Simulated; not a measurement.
# Pt3BTmFeSnRu2, r2SCAN: a self-consistent calculation at fixed positions

Program: an electronic-structure code (development build), plane waves with its own PAW datasets. The cell is a stack of two films. It was generated, and needn't be a real material.

## Input

Lengths are in Å, energies in eV and positions fractional. Keys for the starting density, mixing and convergence are left out.

```yaml
crystal:
  lattice:
    - [4.538327, -0.020199, -0.029207]
    - [-0.017947, 3.996119, -0.028152]
    - [-0.050417, -0.054695, 8.112299]
  atoms:
    - { symbol: Pt, position: [0.985376, 0.654682, 0.129125] }
    - { symbol: Pt, position: [0.946162, 0.140436, 0.356483] }
    - { symbol: B, position: [0.130274, 0.141691, 0.113523] }
    - { symbol: Tm, position: [0.429731, 0.63768, 0.344037] }
    - { symbol: Pt, position: [0.576516, 0.161145, 0.11708] }
    - { symbol: Fe, position: [0.817668, 0.931461, 0.635829] }
    - { symbol: Sn, position: [0.32328, 0.383536, 0.63858] }
    - { symbol: Ru, position: [0.304091, 0.923478, 0.829488] }
    - { symbol: Ru, position: [0.824485, 0.422733, 0.82075] }
kpoints:
  mp_grid: { grid: [4, 5, 3], shift: [0.5, 0.5, 0.0] }
magnetization:
  spin_polarized: false
scf:
  occupations: { method: fermi_dirac, width: 0.014 }
  lower_state_search: standard
hamiltonian:
  pseudopotentials: { kind: paw }
  xc: r2scan
basis:
  ecutwfc: 500
```

## Result

- Free energy: -72992.4864 eV per cell, -8110.2763 eV per atom (its zero depends on the PAW datasets)
- Energy extrapolated to zero smearing: -72992.4769 eV per cell
- Valence electrons: 142
- k-points at the start of the run: 30
- Spin: not polarised

Electrons near each atom are the smooth valence density's integral over a sphere (radii in Å: Pt 1.40, B 1.15, Tm 1.40, Fe 1.40, Sn 1.40, Ru 1.40). The spheres may overlap, only waves up to 11 Å⁻¹ are summed, and the values aren't ionic charges.

| Atom | Electrons |
|---|---|
| Pt 1 | 17.40 |
| Pt 2 | 17.27 |
| B 3 | 3.23 |
| Tm 4 | 21.13 |
| Pt 5 | 17.33 |
| Fe 6 | 15.68 |
| Sn 7 | 12.65 |
| Ru 8 | 15.13 |
| Ru 9 | 15.06 |

Long-wave Fourier components of the smooth valence density, as its integral over the cell times exp(-iG·r), in electrons:

| h k l | d, Å | Re | Im |
|---|---|---|---|
| 0 0 1 | 8.111 | -1.17 | -8.40 |
| 1 0 0 | 4.538 | 1.59 | 5.09 |
| 0 0 2 | 4.056 | -26.8 | -2.42 |
| 0 1 0 | 3.996 | 1.93 | 0.38 |
| 1 0 -1 | 3.982 | 2.97 | -0.16 |
| 1 0 1 | 3.939 | 1.58 | 6.23 |
| 0 1 -1 | 3.604 | -4.21 | -8.33 |
| 0 1 1 | 3.565 | 3.57 | 3.91 |
| 1 0 -2 | 3.043 | -11.2 | 7.01 |
| 1 -1 0 | 3.013 | -4.12 | 8.83 |
| 1 0 2 | 3.005 | 12.4 | -4.31 |
| 1 1 0 | 2.986 | 14.9 | 5.96 |
| 0 1 -2 | 2.866 | 8.35 | 3.53 |
| 0 1 2 | 2.827 | -1.44 | -10.2 |

This state isn't known to be the ground state.
